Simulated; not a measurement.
# Mg2Sb2Eu, PBE: a self-consistent calculation at fixed positions

Program: an electronic-structure code (development build), plane waves with its own PAW datasets. The cell is strained, with displaced atoms. It was generated, and needn't be a real material.

## Input

Lengths are in Å, energies in eV and positions fractional. Keys for the starting density, mixing and convergence are left out.

```yaml
crystal:
  lattice:
    - [4.677079, 0.01059, -0.012086]
    - [-2.329368, 4.026879, -0.000941]
    - [-0.019883, -0.013268, 7.680655]
  atoms:
    - { symbol: Mg, position: [0.316549, 0.61923, 0.58544] }
    - { symbol: Mg, position: [0.648335, 0.329556, 0.37023] }
    - { symbol: Sb, position: [0.695063, 0.345107, 0.756337] }
    - { symbol: Sb, position: [0.316866, 0.676248, 0.266324] }
    - { symbol: Eu, position: [0.019215, 0.992125, 0.005397] }
kpoints:
  mp_grid: { grid: [5, 5, 3], shift: [0.5, 0.5, 0.0] }
magnetization:
  spin_polarized: true
scf:
  occupations: { method: fermi_dirac, width: 0.047 }
hamiltonian:
  pseudopotentials: { kind: paw }
  xc: pbe
basis:
  ecutwfc: 420
```

## Result

- Free energy: -25586.1126 eV per cell, -5117.2225 eV per atom (its zero depends on the PAW datasets)
- Energy extrapolated to zero smearing: -25586.1090 eV per cell
- Valence electrons: 67
- k-points at the start of the run: 38
- Spin: collinear
- Total spin moment of the cell: about 7.0 μB

Electrons near each atom are the smooth valence density's integral over a sphere (radii in Å: Mg 1.40, Sb 1.40, Eu 1.40). The spheres may overlap, only waves up to 11 Å⁻¹ are summed, and the values aren't ionic charges. The spin moments are the program's own, from other spheres that don't overlap.

| Atom | Electrons | Spin moment, μB |
|---|---|---|
| Mg 1 | 9.04 | 0.00 |
| Mg 2 | 8.96 | 0.00 |
| Sb 3 | 13.23 | -0.03 |
| Sb 4 | 13.39 | -0.01 |
| Eu 5 | 14.78 | 6.84 |

Long-wave Fourier components of the smooth valence density, as its integral over the cell times exp(-iG·r), in electrons:

| h k l | d, Å | Re | Im |
|---|---|---|---|
| 0 0 1 | 7.681 | 0.06 | -2.39 |
| 1 0 0 | 4.054 | -4.26 | -2.04 |
| 1 -1 0 | 4.038 | -7.55 | -2.14 |
| 0 1 0 | 4.032 | -8.76 | -0.18 |
| 0 0 2 | 3.840 | -6.26 | 3.18 |
| 1 0 -1 | 3.594 | 28.2 | -0.27 |
| 1 -1 -1 | 3.578 | 8.34 | -5.63 |
| 1 0 1 | 3.576 | 6.13 | 3.83 |
| 0 1 -1 | 3.575 | 8.59 | 1.16 |
| 1 -1 1 | 3.570 | 23.0 | -3.32 |
| 0 1 1 | 3.565 | 28.6 | -2.36 |
| 1 0 -2 | 2.797 | 24.2 | -1.52 |
| 1 -1 -2 | 2.787 | 7.17 | 5.34 |
| 0 1 -2 | 2.786 | 6.09 | 3.24 |

This state isn't known to be the ground state.
